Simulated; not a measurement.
# MoO3, PBE: a self-consistent calculation at fixed positions

Program: an electronic-structure code (development build), plane waves with its own PAW datasets. The system is an isolated atom, molecule or cluster in a periodic box.

## Input

Lengths are in Å, energies in eV and positions fractional. Keys for the starting density, mixing and convergence are left out.

```yaml
crystal:
  lattice:
    - [11.258894, 0.0, 0.0]
    - [0.0, 11.258894, 0.0]
    - [0.0, 0.0, 11.258894]
  atoms:
    - { symbol: Mo, position: [0.5, 0.5, 0.5], spin: 2 }
    - { symbol: O, position: [0.491770164, 0.627997464, 0.59264321] }
    - { symbol: O, position: [0.634866262, 0.5, 0.424916614] }
    - { symbol: O, position: [0.491770164, 0.372002536, 0.59264321] }
kpoints:
  mp_grid: { grid: [1, 1, 1], shift: [0.0, 0.0, 0.0] }
magnetization:
  spin_polarized: true
scf:
  occupations: { method: methfessel_paxton, width: 0.0322 }
hamiltonian:
  pseudopotentials: { kind: paw }
  xc: pbe
basis:
  ecutwfc: 420
```

## Result

- Free energy: -6655.1369 eV per cell, -1663.7842 eV per atom (its zero depends on the PAW datasets)
- Energy extrapolated to zero smearing: -6655.1369 eV per cell
- Valence electrons: 32
- k-points at the start of the run: 1
- Spin: collinear, with every site's spin moment under 0.01 μB

Electrons near each atom are the smooth valence density's integral over a sphere (radii in Å: Mo 1.40, O 0.95). The spheres may overlap, only waves up to 11 Å⁻¹ are summed, and the values aren't ionic charges.

| Atom | Electrons |
|---|---|
| Mo 1 | 13.83 |
| O 2 | 5.58 |
| O 3 | 5.63 |
| O 4 | 5.58 |

Long-wave Fourier components of the smooth valence density, as its integral over the cell times exp(-iG·r), in electrons:

| h k l | d, Å | Re | Im |
|---|---|---|---|
| 0 0 1 | 11.259 | -28.2 | 4.12 |
| 0 1 0 | 11.259 | -27.1 | 0.00 |
| 1 0 0 | 11.259 | -28.9 | 4.13 |
| 0 1 1 | 7.961 | 24.2 | -1.97 |
| 0 1 -1 | 7.961 | 24.2 | 1.97 |
| 1 0 1 | 7.961 | 28.0 | -8.53 |
| 1 0 -1 | 7.961 | 23.0 | 1.30 |
| 1 1 0 | 7.961 | 24.2 | -4.20 |
| 1 -1 0 | 7.961 | 24.2 | -4.20 |
| 1 1 1 | 6.500 | -23.9 | 6.46 |
| 1 1 -1 | 6.500 | -19.3 | 0.86 |
| 1 -1 1 | 6.500 | -23.9 | 6.46 |
| 1 -1 -1 | 6.500 | -19.3 | 0.86 |
| 0 0 2 | 5.629 | 18.8 | -6.04 |

This state isn't known to be the ground state.
